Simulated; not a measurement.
# WP3, r2SCAN: a self-consistent calculation at fixed positions

Program: an electronic-structure code (development build), plane waves with its own PAW datasets. The cell is a known structure type with other elements put in, at an estimated volume. It was generated, and needn't be a real material.

## Input

Lengths are in Å, energies in eV and positions fractional. Keys for the starting density, mixing and convergence are left out.

```yaml
crystal:
  lattice:
    - [4.387386, 0.0, 0.0]
    - [0.0, 4.387386, 0.0]
    - [0.0, 0.0, 4.387386]
  atoms:
    - { symbol: W, position: [0.0, 0.0, 0.0] }
    - { symbol: P, position: [0.5, 0.0, 0.0] }
    - { symbol: P, position: [0.0, 0.5, 0.0] }
    - { symbol: P, position: [0.0, 0.0, 0.5] }
kpoints:
  mp_grid: { grid: [4, 4, 4], shift: [0.0, 0.0, 0.0] }
magnetization:
  spin_polarized: false
scf:
  occupations: { method: tetrahedron }
  lower_state_search: "off"
hamiltonian:
  pseudopotentials: { kind: paw }
  xc: r2scan
basis:
  ecutwfc: 500
```

## Result

- Free energy: -12670.9450 eV per cell, -3167.7363 eV per atom (its zero depends on the PAW datasets)
- Valence electrons: 29
- k-points at the start of the run: 10
- Spin: not polarised

Electrons near each atom are the smooth valence density's integral over a sphere (radii in Å: W 1.40, P 1.39). The spheres may overlap, only waves up to 11 Å⁻¹ are summed, and the values aren't ionic charges.

| Atom | Electrons |
|---|---|
| W 1 | 13.76 |
| P 2 | 4.90 |
| P 3 | 4.90 |
| P 4 | 4.90 |

Long-wave Fourier components of the smooth valence density, as its integral over the cell times exp(-iG·r), in electrons:

| h k l | d, Å | Re | Im |
|---|---|---|---|
| 0 0 1 | 4.387 | 13.3 | 0.00 |
| 0 1 0 | 4.387 | 13.3 | 0.00 |
| 1 0 0 | 4.387 | 13.3 | 0.00 |
| 0 1 1 | 3.102 | 5.88 | 0.00 |
| 0 1 -1 | 3.102 | 5.88 | 0.00 |
| 1 0 1 | 3.102 | 5.88 | 0.00 |
| 1 0 -1 | 3.102 | 5.88 | 0.00 |
| 1 1 0 | 3.102 | 5.88 | 0.00 |
| 1 -1 0 | 3.102 | 5.88 | 0.00 |
| 1 1 1 | 2.533 | 2.64 | 0.00 |
| 1 1 -1 | 2.533 | 2.64 | 0.00 |
| 1 -1 1 | 2.533 | 2.64 | 0.00 |
| 1 -1 -1 | 2.533 | 2.64 | 0.00 |
| 0 0 2 | 2.194 | 6.40 | 0.00 |

This state isn't known to be the ground state.
